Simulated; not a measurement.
# Br4Nd3NbS4, a composed functional: a self-consistent calculation at fixed positions

Program: an electronic-structure code (development build), plane waves with its own PAW datasets. The cell is a crystal's, with a point defect. It was generated, and needn't be a real material.

## Input

Lengths are in Å, energies in eV and positions fractional. Keys for the starting density, mixing and convergence are left out.

```yaml
crystal:
  lattice:
    - [6.841918, -0.006055, -0.003978]
    - [-1.104502, 6.727137, -0.001876]
    - [-0.004041, -0.0026, 6.952319]
  atoms:
    - { symbol: Br, position: [0.110389, 0.294061, 0.103199] }
    - { symbol: Br, position: [0.918762, 0.234296, 0.621614] }
    - { symbol: Br, position: [0.91875, 0.702486, 0.940263] }
    - { symbol: Br, position: [0.113185, 0.760331, 0.423299] }
    - { symbol: Nd, position: [0.303329, 0.209899, 0.463861] }
    - { symbol: Nd, position: [0.676671, 0.259793, 0.949567] }
    - { symbol: Nb, position: [0.681038, 0.797128, 0.5081] }
    - { symbol: Nd, position: [0.302326, 0.696314, 0.041126] }
    - { symbol: S, position: [0.568801, 0.017552, 0.232197] }
    - { symbol: S, position: [0.455897, 0.485775, 0.735088] }
    - { symbol: S, position: [0.4438, 0.982294, 0.763706] }
    - { symbol: S, position: [0.543884, 0.481948, 0.276906] }
kpoints:
  mp_grid: { grid: [3, 3, 3], shift: [0.5, 0.5, 0.0] }
magnetization:
  spin_polarized: false
scf:
  occupations: { method: fermi_dirac }
  lower_state_search: "off"
hamiltonian:
  pseudopotentials: { kind: paw }
  xc: { exchange: b88, correlation: lyp }
basis:
  ecutwfc: 420
```

## Result

- Free energy: -41436.8052 eV per cell, -3453.0671 eV per atom (its zero depends on the PAW datasets)
- Energy extrapolated to zero smearing: -41435.9233 eV per cell
- Valence electrons: 107
- k-points at the start of the run: 14
- Spin: not polarised

Electrons near each atom are the smooth valence density's integral over a sphere (radii in Å: Br 1.40, Nd 1.40, Nb 1.40, S 1.32). The spheres may overlap, only waves up to 11 Å⁻¹ are summed, and the values aren't ionic charges.

| Atom | Electrons |
|---|---|
| Br 1 | 6.18 |
| Br 2 | 6.15 |
| Br 3 | 6.14 |
| Br 4 | 6.09 |
| Nd 5 | 11.55 |
| Nd 6 | 11.59 |
| Nb 7 | 10.85 |
| Nd 8 | 11.53 |
| S 9 | 5.42 |
| S 10 | 5.38 |
| S 11 | 5.42 |
| S 12 | 5.40 |

Long-wave Fourier components of the smooth valence density, as its integral over the cell times exp(-iG·r), in electrons:

| h k l | d, Å | Re | Im |
|---|---|---|---|
| 0 0 1 | 6.952 | 0.31 | -1.40 |
| 1 0 0 | 6.750 | -17.6 | -3.01 |
| 0 1 0 | 6.726 | -0.90 | -2.34 |
| 1 -1 0 | 5.208 | -3.18 | 1.86 |
| 1 0 -1 | 4.846 | 8.82 | 0.34 |
| 1 0 1 | 4.840 | -6.96 | 0.97 |
| 0 1 -1 | 4.836 | -12.9 | -0.93 |
| 0 1 1 | 4.832 | -7.13 | 0.45 |
| 1 1 0 | 4.418 | -0.97 | 4.50 |
| 1 -1 -1 | 4.169 | -24.9 | 2.32 |
| 1 -1 1 | 4.167 | -22.8 | -2.83 |
| 1 1 -1 | 3.731 | 18.2 | 1.64 |
| 1 1 1 | 3.727 | 22.2 | 6.94 |
| 0 0 2 | 3.476 | 20.3 | 2.07 |

This state isn't known to be the ground state.
